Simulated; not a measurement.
# Ho4As4Sn4, r2SCAN: a self-consistent calculation at fixed positions

Program: an electronic-structure code (development build), plane waves with its own PAW datasets. The cell is a known structure type with other elements put in, at an estimated volume. It was generated, and needn't be a real material.

## Input

Lengths are in Å, energies in eV and positions fractional. Keys for the starting density, mixing and convergence are left out.

```yaml
crystal:
  lattice:
    - [7.440903, 0.0, 0.0]
    - [0.0, 3.966941, 0.0]
    - [0.0, 0.0, 9.760408]
  atoms:
    - { symbol: Ho, position: [0.22492, 0.25, 0.34263] }
    - { symbol: Ho, position: [0.27508, 0.75, 0.84263] }
    - { symbol: Ho, position: [0.72492, 0.25, 0.15737] }
    - { symbol: Ho, position: [0.77508, 0.75, 0.65737] }
    - { symbol: As, position: [0.09161, 0.25, 0.03882] }
    - { symbol: As, position: [0.40839, 0.75, 0.53882] }
    - { symbol: As, position: [0.59161, 0.25, 0.46118] }
    - { symbol: As, position: [0.90839, 0.75, 0.96118] }
    - { symbol: Sn, position: [0.0901, 0.25, 0.6496] }
    - { symbol: Sn, position: [0.4099, 0.75, 0.1496] }
    - { symbol: Sn, position: [0.5901, 0.25, 0.8504] }
    - { symbol: Sn, position: [0.9099, 0.75, 0.3504] }
kpoints:
  mp_grid: { grid: [3, 5, 2], shift: [0.5, 0.5, 0.0] }
magnetization:
  spin_polarized: false
scf:
  occupations: { method: fermi_dirac, width: 0.0228 }
  lower_state_search: standard
hamiltonian:
  pseudopotentials: { kind: paw }
  xc: r2scan
basis:
  ecutwfc: 500
```

## Result

- Free energy: -88929.4696 eV per cell, -7410.7891 eV per atom (its zero depends on the PAW datasets)
- Energy extrapolated to zero smearing: -88929.3836 eV per cell
- Valence electrons: 200
- k-points at the start of the run: 12
- Spin: not polarised

Electrons near each atom are the smooth valence density's integral over a sphere (radii in Å: Ho 1.40, As 1.40, Sn 1.40). The spheres may overlap, only waves up to 11 Å⁻¹ are summed, and the values aren't ionic charges.

| Atom | Electrons |
|---|---|
| Ho 1 | 18.96 |
| Ho 2 | 18.96 |
| Ho 3 | 18.96 |
| Ho 4 | 18.96 |
| As 5 | 14.11 |
| As 6 | 14.11 |
| As 7 | 14.11 |
| As 8 | 14.11 |
| Sn 9 | 12.29 |
| Sn 10 | 12.29 |
| Sn 11 | 12.29 |
| Sn 12 | 12.29 |

Long-wave Fourier components of the smooth valence density, as its integral over the cell times exp(-iG·r), in electrons:

| h k l | d, Å | Re | Im |
|---|---|---|---|
| 1 0 1 | 5.917 | 13.4 | 0.00 |
| 1 0 -1 | 5.917 | 13.4 | 0.00 |
| 0 0 2 | 4.880 | 3.76 | 0.00 |
| 1 0 2 | 4.081 | 25.5 | 0.00 |
| 1 0 -2 | 4.081 | -25.5 | 0.00 |
| 2 0 0 | 3.720 | -23.6 | 0.00 |
| 0 1 1 | 3.675 | -31.3 | 0.00 |
| 0 1 -1 | 3.675 | 31.3 | 0.00 |
| 2 0 1 | 3.477 | 1.84 | 0.00 |
| 2 0 -1 | 3.477 | -1.84 | 0.00 |
| 1 1 1 | 3.295 | 19.6 | 0.00 |
| 1 1 -1 | 3.295 | 19.6 | 0.00 |
| 1 -1 1 | 3.295 | -19.6 | 0.00 |
| 1 -1 -1 | 3.295 | -19.6 | 0.00 |

This state isn't known to be the ground state.
